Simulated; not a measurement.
# Br6ZnRb2Cl, PBE with spin-orbit coupling: a self-consistent calculation at fixed positions

Program: an electronic-structure code (development build), plane waves with its own PAW datasets. The cell is a crystal's, with a point defect. It was generated, and needn't be a real material.

## Input

Lengths are in Å, energies in eV and positions fractional. Keys for the starting density, mixing and convergence are left out.

```yaml
crystal:
  lattice:
    - [-0.021323, 5.379102, 5.329849]
    - [5.294377, 0.026245, 5.282282]
    - [5.379347, 5.416504, -0.058725]
  atoms:
    - { symbol: Br, position: [0.67923, 0.238949, 0.273322] }
    - { symbol: Br, position: [0.23767, 0.74725, 0.277135] }
    - { symbol: Br, position: [0.281972, 0.73372, 0.748858] }
    - { symbol: Br, position: [0.722488, 0.323123, 0.731912] }
    - { symbol: Br, position: [0.301829, 0.227758, 0.740212] }
    - { symbol: Br, position: [0.764147, 0.722958, 0.241086] }
    - { symbol: Zn, position: [0.488822, 0.523257, 0.478862] }
    - { symbol: Rb, position: [0.244199, 0.278883, 0.267237] }
    - { symbol: Rb, position: [0.776337, 0.741835, 0.712521] }
    - { symbol: Cl, position: [0.830827, 0.186265, 0.506139] }
kpoints:
  mp_grid: { grid: [3, 3, 3], shift: [0.5, 0.0, 0.0] }
magnetization:
  noncollinear: true
  spin_orbit: true
scf:
  occupations: { method: fermi_dirac }
hamiltonian:
  pseudopotentials: { kind: paw_fr }
  xc: pbe
total_charge: 1
basis:
  ecutwfc: 420
```

## Result

- Free energy: -27644.7064 eV per cell, -2764.4706 eV per atom (its zero depends on the PAW datasets)
- Energy extrapolated to zero smearing: -27644.5484 eV per cell
- Valence electrons: 78
- k-points at the start of the run: 14
- Spin: spinor wavefunctions, with every site's spin moment under 0.01 μB

Electrons near each atom are the smooth valence density's integral over a sphere (radii in Å: Br 1.40, Zn 1.40, Rb 1.40, Cl 1.28). The spheres may overlap, only waves up to 11 Å⁻¹ are summed, and the values aren't ionic charges.

| Atom | Electrons |
|---|---|
| Br 1 | 6.03 |
| Br 2 | 6.00 |
| Br 3 | 5.95 |
| Br 4 | 6.23 |
| Br 5 | 5.95 |
| Br 6 | 5.98 |
| Zn 7 | 11.20 |
| Rb 8 | 7.46 |
| Rb 9 | 7.45 |
| Cl 10 | 6.42 |

Long-wave Fourier components of the smooth valence density, as its integral over the cell times exp(-iG·r), in electrons:

| h k l | d, Å | Re | Im |
|---|---|---|---|
| 0 0 1 | 6.254 | -21.5 | -1.37 |
| 1 0 0 | 6.197 | -11.8 | 3.74 |
| 1 1 1 | 6.163 | -12.2 | 0.26 |
| 0 1 0 | 6.123 | -12.9 | -2.82 |
| 1 0 1 | 5.384 | 4.48 | -4.61 |
| 0 1 1 | 5.346 | 5.69 | 4.54 |
| 1 1 0 | 5.335 | 12.0 | 2.01 |
| 1 1 2 | 3.817 | 15.7 | 2.11 |
| 1 0 -1 | 3.814 | 10.4 | -3.89 |
| 0 1 -1 | 3.793 | 10.3 | 1.78 |
| 2 1 1 | 3.786 | 8.10 | -0.42 |
| 1 -1 0 | 3.772 | 9.56 | -0.07 |
| 1 2 1 | 3.739 | 9.91 | -3.38 |
| 1 0 2 | 3.260 | 0.08 | 0.60 |

This state isn't known to be the ground state.
